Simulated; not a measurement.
# C2H4, a composed functional: a self-consistent calculation at fixed positions

Program: an electronic-structure code (development build), plane waves with its own PAW datasets. The system is an isolated atom, molecule or cluster in a periodic box.

## Input

Lengths are in Å, energies in eV and positions fractional. Keys for the starting density, mixing and convergence are left out.

```yaml
crystal:
  lattice:
    - [11.145462, 0.0, 0.0]
    - [0.0, 10.632893, 0.0]
    - [0.0, 0.0, 9.416057]
  atoms:
    - { symbol: C, position: [0.442865458, 0.483517184, 0.49942208] }
    - { symbol: C, position: [0.559036459, 0.516268593, 0.497410806] }
    - { symbol: H, position: [0.379847061, 0.5469486, 0.550388151] }
    - { symbol: H, position: [0.416044688, 0.398157935, 0.454462251] }
    - { symbol: H, position: [0.620152939, 0.454383425, 0.449611849] }
    - { symbol: H, position: [0.586598831, 0.601842065, 0.541691617] }
kpoints:
  mp_grid: { grid: [1, 1, 1], shift: [0.0, 0.0, 0.0] }
magnetization:
  spin_polarized: false
scf:
  occupations: { method: gaussian, width: 0.0697 }
  lower_state_search: "off"
hamiltonian:
  pseudopotentials: { kind: paw }
  xc: { exchange: r2scan, correlation: pbesol }
basis:
  ecutwfc: 500
```

## Result

- Free energy: -569.5694 eV per cell, -94.9282 eV per atom (its zero depends on the PAW datasets)
- Energy extrapolated to zero smearing: -569.5694 eV per cell
- Valence electrons: 12
- k-points at the start of the run: 1
- Spin: not polarised

Electrons near each atom are the smooth valence density's integral over a sphere (radii in Å: C 1.06, H 0.66). The spheres may overlap, only waves up to 11 Å⁻¹ are summed, and the values aren't ionic charges.

| Atom | Electrons |
|---|---|
| C 1 | 4.61 |
| C 2 | 4.65 |
| H 3 | 0.88 |
| H 4 | 0.94 |
| H 5 | 0.93 |
| H 6 | 0.93 |

Long-wave Fourier components of the smooth valence density, as its integral over the cell times exp(-iG·r), in electrons:

| h k l | d, Å | Re | Im |
|---|---|---|---|
| 1 0 0 | 11.146 | -10.3 | 0.06 |
| 0 1 0 | 10.633 | -11.1 | 0.00 |
| 0 0 1 | 9.416 | -11.2 | -0.10 |
| 1 1 0 | 7.693 | 9.03 | -0.05 |
| 1 -1 0 | 7.693 | 9.97 | -0.06 |
| 1 0 1 | 7.193 | 9.75 | 0.03 |
| 1 0 -1 | 7.193 | 9.48 | -0.14 |
| 0 1 1 | 7.049 | 9.95 | 0.08 |
| 0 1 -1 | 7.049 | 10.7 | -0.10 |
| 1 1 1 | 5.958 | -8.31 | -0.02 |
| 1 1 -1 | 5.958 | -8.58 | 0.12 |
| 1 -1 1 | 5.958 | -9.77 | -0.03 |
| 1 -1 -1 | 5.958 | -8.87 | 0.14 |
| 2 0 0 | 5.573 | 6.16 | -0.08 |

This state isn't known to be the ground state.
